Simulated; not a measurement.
# Se8Lu4Rb4S, a composed functional: a self-consistent calculation at fixed positions

Program: an electronic-structure code (development build), plane waves with its own PAW datasets. The cell is a crystal's, with a point defect. It was generated, and needn't be a real material.

## Input

Lengths are in Å, energies in eV and positions fractional. Keys for the starting density, mixing and convergence are left out.

```yaml
crystal:
  lattice:
    - [6.107153, 3.862082, -0.018618]
    - [-3.902913, 7.432277, 0.122753]
    - [-0.118372, -2.410671, 7.6819]
  atoms:
    - { symbol: Se, position: [0.11295, 0.173362, 0.689149] }
    - { symbol: Se, position: [0.122208, 0.673727, 0.69881] }
    - { symbol: Se, position: [0.612596, 0.429065, 0.693625] }
    - { symbol: Se, position: [0.615923, 0.923886, 0.693591] }
    - { symbol: Se, position: [0.381316, 0.076681, 0.302955] }
    - { symbol: Se, position: [0.386307, 0.571901, 0.300316] }
    - { symbol: Se, position: [0.882662, 0.330095, 0.303423] }
    - { symbol: Se, position: [0.888598, 0.822071, 0.303128] }
    - { symbol: Lu, position: [0.249182, 0.375726, 0.495995] }
    - { symbol: Lu, position: [0.247344, 0.874736, 0.495705] }
    - { symbol: Lu, position: [0.740645, 0.120855, 0.499497] }
    - { symbol: Lu, position: [0.75553, 0.6278, 0.503002] }
    - { symbol: Rb, position: [0.999431, 0.999681, 0.996804] }
    - { symbol: Rb, position: [0.999879, 0.499061, 0.998251] }
    - { symbol: Rb, position: [0.496428, 0.253739, 0.003286] }
    - { symbol: Rb, position: [0.500407, 0.748256, 0.002574] }
    - { symbol: S, position: [0.936052, 0.4527, 0.637201] }
kpoints:
  mp_grid: { grid: [3, 3, 3], shift: [0.5, 0.0, 0.5] }
magnetization:
  spin_polarized: false
scf:
  occupations: { method: fermi_dirac, width: 0.0401 }
  lower_state_search: "off"
hamiltonian:
  pseudopotentials: { kind: paw }
  xc: { exchange: { pbe: 0.24, rpw86: 0.76 }, correlation: pbe }
total_charge: 2
basis:
  ecutwfc: 420
```

## Result

- Free energy: -117232.3627 eV per cell, -6896.0213 eV per atom (its zero depends on the PAW datasets)
- Energy extrapolated to zero smearing: -117232.3448 eV per cell
- Valence electrons: 268
- k-points at the start of the run: 14
- Spin: not polarised

Electrons near each atom are the smooth valence density's integral over a sphere (radii in Å: Se 1.40, Lu 1.40, Rb 1.40, S 1.32). The spheres may overlap, only waves up to 11 Å⁻¹ are summed, and the values aren't ionic charges.

| Atom | Electrons |
|---|---|
| Se 1 | 15.08 |
| Se 2 | 15.14 |
| Se 3 | 15.08 |
| Se 4 | 15.08 |
| Se 5 | 15.08 |
| Se 6 | 15.04 |
| Se 7 | 15.02 |
| Se 8 | 15.07 |
| Lu 9 | 22.80 |
| Lu 10 | 22.72 |
| Lu 11 | 22.73 |
| Lu 12 | 23.08 |
| Rb 13 | 7.44 |
| Rb 14 | 7.49 |
| Rb 15 | 7.45 |
| Rb 16 | 7.45 |
| S 17 | 5.70 |

Long-wave Fourier components of the smooth valence density, as its integral over the cell times exp(-iG·r), in electrons:

| h k l | d, Å | Re | Im |
|---|---|---|---|
| 0 1 0 | 8.135 | -5.69 | -0.28 |
| 0 0 1 | 7.707 | -105 | 2.42 |
| 1 0 0 | 7.109 | 4.33 | 1.17 |
| 0 1 -1 | 6.394 | 1.78 | 4.03 |
| 1 0 -1 | 5.702 | 0.07 | -4.57 |
| 1 1 0 | 5.460 | -4.97 | -1.05 |
| 1 -1 0 | 5.252 | -3.73 | -1.67 |
| 1 1 -1 | 5.197 | 1.70 | 2.72 |
| 0 1 1 | 5.036 | 1.87 | -2.18 |
| 1 0 1 | 4.851 | -5.36 | 1.70 |
| 1 -1 1 | 4.408 | 1.02 | -1.71 |
| 1 -1 -1 | 4.275 | 4.14 | 4.06 |
| 0 2 0 | 4.067 | 4.99 | 2.01 |
| 0 2 -1 | 4.006 | -3.29 | -4.15 |

This state isn't known to be the ground state.
